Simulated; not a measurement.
# O4Ba2Ti, LDA with spin-orbit coupling: a self-consistent calculation at fixed positions

Program: an electronic-structure code (development build), plane waves with its own PAW datasets. The cell is a known structure type with other elements put in, at an estimated volume. It was generated, and needn't be a real material.

## Input

Lengths are in Å, energies in eV and positions fractional. Keys for the starting density, mixing and convergence are left out.

```yaml
crystal:
  lattice:
    - [0.0, 4.118655, 0.0]
    - [4.118655, 0.0, 0.0]
    - [2.059328, 2.059328, -6.654795]
  atoms:
    - { symbol: O, position: [0.172, 0.172, 0.656] }
    - { symbol: O, position: [0.828, 0.828, 0.344] }
    - { symbol: Ba, position: [0.3524, 0.3524, 0.2952] }
    - { symbol: Ba, position: [0.6476, 0.6476, 0.7048] }
    - { symbol: Ti, position: [0.0, 0.0, 0.0], spin: 1, spin_axis: [0.28349, 0.28349, -0.91611] }
    - { symbol: O, position: [0.5, 0.0, 0.0] }
    - { symbol: O, position: [0.0, 0.5, 0.0] }
kpoints:
  mp_grid: { grid: [5, 5, 3], shift: [0.0, 0.0, 0.0] }
magnetization:
  noncollinear: true
  spin_orbit: true
scf:
  occupations: { method: methfessel_paxton, width: 0.241 }
hamiltonian:
  pseudopotentials: { kind: paw_fr }
  xc: lda
basis:
  ecutwfc: 420
```

## Result

- Free energy: -16250.0517 eV per cell, -2321.4360 eV per atom (its zero depends on the PAW datasets)
- Energy extrapolated to zero smearing: -16250.0518 eV per cell
- Valence electrons: 56
- k-points at the start of the run: 24
- Spin: spinor wavefunctions, with every site's spin moment under 0.01 μB

Electrons near each atom are the smooth valence density's integral over a sphere (radii in Å: O 0.95, Ba 1.40, Ti 1.40). The spheres may overlap, only waves up to 11 Å⁻¹ are summed, and the values aren't ionic charges.

| Atom | Electrons |
|---|---|
| O 1 | 5.54 |
| O 2 | 5.54 |
| Ba 3 | 7.44 |
| Ba 4 | 7.44 |
| Ti 5 | 11.07 |
| O 6 | 5.62 |
| O 7 | 5.62 |

Long-wave Fourier components of the smooth valence density, as the integral over the cell of the density times exp(-iG·r), in electrons:

| h k l | d, Å | Re | Im |
|---|---|---|---|
| 0 0 1 | 6.655 | 11.1 | 0.00 |
| 0 1 1 | 3.935 | 7.18 | 0.00 |
| 1 0 1 | 3.935 | 7.18 | 0.00 |
| 0 1 0 | 3.935 | 7.18 | 0.00 |
| 1 0 0 | 3.935 | 7.18 | 0.00 |
| 0 0 2 | 3.327 | 6.54 | 0.00 |
| 0 1 2 | 3.018 | 4.61 | 0.00 |
| 1 0 2 | 3.018 | 4.61 | 0.00 |
| 0 1 -1 | 3.018 | 4.61 | 0.00 |
| 1 0 -1 | 3.018 | 4.61 | 0.00 |
| 1 -1 0 | 2.912 | 13.6 | 0.00 |
| 1 1 1 | 2.912 | 13.6 | 0.00 |
| 1 1 2 | 2.668 | -7.92 | 0.00 |
| 1 -1 1 | 2.668 | -7.92 | 0.00 |

This state isn't known to be the ground state.
